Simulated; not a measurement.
# ZnO4C4H4, r2SCAN: a self-consistent calculation at fixed positions

Program: an electronic-structure code (development build), plane waves with its own PAW datasets. The cell is strained, with displaced atoms. It was generated, and needn't be a real material.

## Input

Lengths are in Å, energies in eV and positions fractional. Keys for the starting density, mixing and convergence are left out.

```yaml
crystal:
  lattice:
    - [3.831437, 3.009273, -0.014086]
    - [3.860504, -3.046115, 0.013538]
    - [2.013557, 0.017729, -6.009928]
  atoms:
    - { symbol: Zn, position: [0.98958, 0.007806, 0.985385] }
    - { symbol: O, position: [0.833749, 0.194541, 0.753188] }
    - { symbol: O, position: [0.808907, 0.161015, 0.253982] }
    - { symbol: C, position: [0.388785, 0.411248, 0.585333] }
    - { symbol: C, position: [0.588934, 0.616649, 0.426525] }
    - { symbol: H, position: [0.243053, 0.528076, 0.662951] }
    - { symbol: H, position: [0.456639, 0.74927, 0.321848] }
    - { symbol: H, position: [0.281937, 0.320259, 0.508428] }
    - { symbol: H, position: [0.709338, 0.698413, 0.507555] }
    - { symbol: C, position: [0.514564, 0.219731, 0.754505] }
    - { symbol: C, position: [0.828373, 0.440246, 0.226382] }
    - { symbol: O, position: [0.412143, 0.972958, 0.90969] }
    - { symbol: O, position: [0.974534, 0.610596, 0.110313] }
kpoints:
  mp_grid: { grid: [4, 4, 3], shift: [0.0, 0.0, 0.0] }
magnetization:
  spin_polarized: false
scf:
  occupations: { method: gaussian, width: 0.0403 }
  lower_state_search: "off"
hamiltonian:
  pseudopotentials: { kind: paw }
  xc: r2scan
basis:
  ecutwfc: 500
```

## Result

- Free energy: -6665.7046 eV per cell, -512.7465 eV per atom (its zero depends on the PAW datasets)
- Energy extrapolated to zero smearing: -6665.7046 eV per cell
- Valence electrons: 56
- k-points at the start of the run: 26
- Spin: not polarised

Electrons near each atom are the smooth valence density's integral over a sphere (radii in Å: Zn 1.40, O 0.95, C 1.06, H 0.66). The spheres may overlap, only waves up to 11 Å⁻¹ are summed, and the values aren't ionic charges.

| Atom | Electrons |
|---|---|
| Zn 1 | 12.20 |
| O 2 | 5.73 |
| O 3 | 5.83 |
| C 4 | 5.06 |
| C 5 | 4.49 |
| H 6 | 1.12 |
| H 7 | 0.94 |
| H 8 | 0.94 |
| H 9 | 0.90 |
| C 10 | 4.30 |
| C 11 | 5.20 |
| O 12 | 5.70 |
| O 13 | 6.08 |

Long-wave Fourier components of the smooth valence density, as its integral over the cell times exp(-iG·r), in electrons:

| h k l | d, Å | Re | Im |
|---|---|---|---|
| 0 0 1 | 6.010 | 11.5 | 0.70 |
| 0 1 0 | 4.686 | 7.19 | -8.30 |
| 1 0 0 | 4.631 | 7.47 | 9.87 |
| 0 1 1 | 4.109 | 21.7 | 8.90 |
| 1 0 1 | 4.106 | 21.4 | -7.26 |
| 1 1 1 | 3.679 | -1.30 | 0.59 |
| 1 1 0 | 3.647 | 11.1 | -0.56 |
| 0 1 -1 | 3.386 | 8.77 | -4.70 |
| 1 0 -1 | 3.346 | 7.58 | 6.30 |
| 1 -1 0 | 3.027 | -0.66 | 1.82 |
| 0 0 2 | 3.005 | 1.24 | 0.71 |
| 1 0 2 | 2.802 | 2.62 | -15.9 |
| 1 1 2 | 2.796 | 6.25 | 1.82 |
| 0 1 2 | 2.792 | 4.33 | 20.5 |

This state isn't known to be the ground state.
